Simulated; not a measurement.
# Cu2F6, r2SCAN: a self-consistent calculation at fixed positions

Program: an electronic-structure code (development build), plane waves with its own PAW datasets. The cell is a known structure type with other elements put in, at an estimated volume. It was generated, and needn't be a real material.

## Input

Lengths are in Å, energies in eV and positions fractional. Keys for the starting density, mixing and convergence are left out.

```yaml
crystal:
  lattice:
    - [0.0, 3.80177298, 3.80177298]
    - [3.80177298, 0.0, 3.80177298]
    - [3.80177298, 3.80177298, 0.0]
  atoms:
    - { symbol: Cu, position: [0.0, 0.0, 0.0], spin: 2.0 }
    - { symbol: Cu, position: [0.5, 0.5, 0.5], spin: 2.0 }
    - { symbol: F, position: [0.75, 0.25, 0.25] }
    - { symbol: F, position: [0.25, 0.75, 0.75] }
    - { symbol: F, position: [0.25, 0.75, 0.25] }
    - { symbol: F, position: [0.75, 0.25, 0.75] }
    - { symbol: F, position: [0.25, 0.25, 0.75] }
    - { symbol: F, position: [0.75, 0.75, 0.25] }
kpoints:
  mp_grid: { grid: [4, 4, 4], shift: [0.0, 0.0, 0.0] }
magnetization:
  spin_polarized: true
scf:
  occupations: { method: fermi_dirac, width: 0.049 }
hamiltonian:
  pseudopotentials: { kind: paw }
  xc: r2scan
basis:
  ecutwfc: 500
```

## Result

- Free energy: -18116.3896 eV per cell, -2264.5487 eV per atom (its zero depends on the PAW datasets)
- Energy extrapolated to zero smearing: -18116.3896 eV per cell
- Valence electrons: 80
- k-points at the start of the run: 36 (the crystal's symmetry wasn't imposed)
- Spin: collinear
- Total spin moment of the cell: about 0.0 μB

Electrons near each atom are the smooth valence density's integral over a sphere (radii in Å: Cu 1.40, F 0.96). The spheres may overlap, only waves up to 11 Å⁻¹ are summed, and the values aren't ionic charges. The spin moments are the program's own, from other spheres that don't overlap.

| Atom | Electrons | Spin moment, μB |
|---|---|---|
| Cu 1 | 19.26 | -1.07 |
| Cu 2 | 19.26 | 1.07 |
| F 3 | 6.71 | 0.00 |
| F 4 | 6.71 | 0.00 |
| F 5 | 6.71 | 0.00 |
| F 6 | 6.71 | 0.00 |
| F 7 | 6.71 | 0.00 |
| F 8 | 6.71 | 0.00 |

Long-wave Fourier components of the smooth valence density, as its integral over the cell times exp(-iG·r), in electrons:

| h k l | d, Å | Re | Im |
|---|---|---|---|
| 0 1 1 | 3.802 | 42.8 | 0.00 |
| 1 0 1 | 3.802 | 42.8 | 0.00 |
| 1 1 0 | 3.802 | 42.8 | 0.00 |
| 1 -1 0 | 2.688 | 16.6 | 0.00 |
| 0 1 -1 | 2.688 | 16.6 | 0.00 |
| 1 0 -1 | 2.688 | 16.6 | 0.00 |
| 1 1 2 | 2.688 | 16.6 | 0.00 |
| 1 2 1 | 2.688 | 16.6 | 0.00 |
| 2 1 1 | 2.688 | 16.6 | 0.00 |
| 0 0 2 | 2.195 | -2.13 | 0.00 |
| 0 2 0 | 2.195 | -2.13 | 0.00 |
| 2 0 0 | 2.195 | -2.13 | 0.00 |
| 2 2 2 | 2.195 | -2.13 | 0.00 |
| 0 2 2 | 1.901 | 44.2 | 0.00 |

This state isn't known to be the ground state.
